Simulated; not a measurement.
# K4P4Na2In2, r2SCAN: a self-consistent calculation at fixed positions

Program: an electronic-structure code (development build), plane waves with its own PAW datasets. The cell is strained, with displaced atoms. It was generated, and needn't be a real material.

## Input

Lengths are in Å, energies in eV and positions fractional. Keys for the starting density, mixing and convergence are left out.

```yaml
crystal:
  lattice:
    - [0.018287, 0.080944, 6.391595]
    - [6.46792, -0.017224, 0.018347]
    - [3.205522, 7.163428, -3.095656]
  atoms:
    - { symbol: K, position: [0.848174, 0.413013, 0.638775] }
    - { symbol: K, position: [0.185856, 0.563763, 0.362013] }
    - { symbol: K, position: [0.697447, 0.07036, 0.360735] }
    - { symbol: K, position: [0.319429, 0.960224, 0.645218] }
    - { symbol: P, position: [0.607744, 0.634753, 0.188803] }
    - { symbol: P, position: [0.4021, 0.374881, 0.810417] }
    - { symbol: P, position: [0.895147, 0.824863, 0.808784] }
    - { symbol: P, position: [0.09577, 0.193151, 0.188179] }
    - { symbol: Na, position: [0.271802, 0.000934, 0.012089] }
    - { symbol: Na, position: [0.761299, 0.979698, 0.028463] }
    - { symbol: In, position: [0.733252, 0.500518, 0.999333] }
    - { symbol: In, position: [0.28295, 0.477186, 0.013959] }
kpoints:
  mp_grid: { grid: [3, 3, 3], shift: [0.0, 0.5, 0.5] }
magnetization:
  spin_polarized: false
scf:
  occupations: { method: fermi_dirac }
  lower_state_search: "off"
hamiltonian:
  pseudopotentials: { kind: paw }
  xc: r2scan
basis:
  ecutwfc: 500
```

## Result

- Free energy: -23413.2408 eV per cell, -1951.1034 eV per atom (its zero depends on the PAW datasets)
- Energy extrapolated to zero smearing: -23413.2408 eV per cell
- Valence electrons: 100
- k-points at the start of the run: 14
- Spin: not polarised

Electrons near each atom are the smooth valence density's integral over a sphere (radii in Å: K 1.40, P 1.39, Na 1.40, In 1.40). The spheres may overlap, only waves up to 11 Å⁻¹ are summed, and the values aren't ionic charges.

| Atom | Electrons |
|---|---|
| K 1 | 7.85 |
| K 2 | 7.86 |
| K 3 | 7.87 |
| K 4 | 7.85 |
| P 5 | 4.65 |
| P 6 | 4.64 |
| P 7 | 4.44 |
| P 8 | 4.56 |
| Na 9 | 8.45 |
| Na 10 | 8.49 |
| In 11 | 11.69 |
| In 12 | 11.68 |

Long-wave Fourier components of the smooth valence density, as its integral over the cell times exp(-iG·r), in electrons:

| h k l | d, Å | Re | Im |
|---|---|---|---|
| 0 0 1 | 7.211 | 26.3 | -2.77 |
| 0 1 0 | 5.913 | -7.30 | -2.82 |
| 1 0 0 | 5.898 | -2.13 | 0.16 |
| 0 1 1 | 5.889 | -7.05 | 0.93 |
| 1 0 -1 | 5.788 | -5.78 | 0.04 |
| 1 1 0 | 4.559 | -1.58 | 0.17 |
| 1 -1 -1 | 4.532 | 3.08 | -0.73 |
| 1 0 1 | 3.889 | -3.60 | 0.64 |
| 1 1 1 | 3.878 | 9.91 | -1.51 |
| 1 -1 0 | 3.876 | -2.71 | 1.30 |
| 0 1 -1 | 3.868 | -4.24 | 0.93 |
| 0 1 2 | 3.848 | -5.11 | -2.95 |
| 1 1 -1 | 3.829 | -9.18 | 0.82 |
| 1 -1 -2 | 3.800 | 9.82 | -1.13 |

This state isn't known to be the ground state.
